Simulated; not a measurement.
# MoP2O10, r2SCAN: a self-consistent calculation at fixed positions

Program: an electronic-structure code (development build), plane waves with its own PAW datasets. The cell is a crystal's, with a point defect. It was generated, and needn't be a real material.

## Input

Lengths are in Å, energies in eV and positions fractional. Keys for the starting density, mixing and convergence are left out.

```yaml
crystal:
  lattice:
    - [3.71176, 3.696049, 0.040106]
    - [3.73597, -3.720902, 0.022359]
    - [3.426237, -0.027395, -6.470741]
  atoms:
    - { symbol: Mo, position: [0.287323, 0.759617, 0.988037] }
    - { symbol: P, position: [0.852018, 0.610466, 0.778004] }
    - { symbol: P, position: [0.614098, 0.853257, 0.282673] }
    - { symbol: O, position: [0.077222, 0.433193, 0.269678] }
    - { symbol: O, position: [0.398973, 0.055863, 0.782576] }
    - { symbol: O, position: [0.894294, 0.851476, 0.588279] }
    - { symbol: O, position: [0.86352, 0.907695, 0.084417] }
    - { symbol: O, position: [0.086928, 0.554024, 0.86457] }
    - { symbol: O, position: [0.538084, 0.106228, 0.350627] }
    - { symbol: O, position: [0.808614, 0.368583, 0.727342] }
    - { symbol: O, position: [0.366264, 0.814881, 0.205624] }
    - { symbol: O, position: [0.560664, 0.562342, 0.945097] }
    - { symbol: O, position: [0.527177, 0.536354, 0.454134] }
kpoints:
  mp_grid: { grid: [4, 4, 3], shift: [0.5, 0.0, 0.5] }
magnetization:
  spin_polarized: false
scf:
  occupations: { method: fermi_dirac, width: 0.0827 }
  lower_state_search: "off"
hamiltonian:
  pseudopotentials: { kind: paw }
  xc: r2scan
total_charge: -1
basis:
  ecutwfc: 500
```

## Result

- Free energy: -12157.0783 eV per cell, -935.1599 eV per atom (its zero depends on the PAW datasets)
- Energy extrapolated to zero smearing: -12156.9151 eV per cell
- Valence electrons: 85
- k-points at the start of the run: 24
- Spin: not polarised

Electrons near each atom are the smooth valence density's integral over a sphere (radii in Å: Mo 1.40, P 1.39, O 0.95). The spheres may overlap, only waves up to 11 Å⁻¹ are summed, and the values aren't ionic charges.

| Atom | Electrons |
|---|---|
| Mo 1 | 13.85 |
| P 2 | 10.11 |
| P 3 | 8.48 |
| O 4 | 5.32 |
| O 5 | 5.66 |
| O 6 | 5.82 |
| O 7 | 5.86 |
| O 8 | 5.90 |
| O 9 | 5.68 |
| O 10 | 5.83 |
| O 11 | 5.89 |
| O 12 | 6.02 |
| O 13 | 5.55 |

Long-wave Fourier components of the smooth valence density, as its integral over the cell times exp(-iG·r), in electrons:

| h k l | d, Å | Re | Im |
|---|---|---|---|
| 0 0 1 | 6.499 | 12.9 | 1.14 |
| 0 1 0 | 4.944 | -4.56 | 20.7 |
| 1 0 0 | 4.926 | -7.18 | -1.54 |
| 0 1 1 | 4.825 | 1.03 | 6.94 |
| 1 0 1 | 4.787 | -3.26 | -4.92 |
| 1 1 1 | 3.719 | 10.7 | -3.99 |
| 1 -1 0 | 3.708 | -13.5 | 0.40 |
| 1 0 -1 | 3.408 | 5.61 | -17.2 |
| 0 1 -1 | 3.405 | -3.86 | 18.4 |
| 1 1 0 | 3.306 | 1.44 | -1.05 |
| 0 1 2 | 3.291 | 3.38 | 3.08 |
| 1 0 2 | 3.271 | 2.56 | -13.3 |
| 0 0 2 | 3.250 | -2.62 | 7.84 |
| 1 -1 -1 | 3.228 | -21.9 | 4.01 |

This state isn't known to be the ground state.
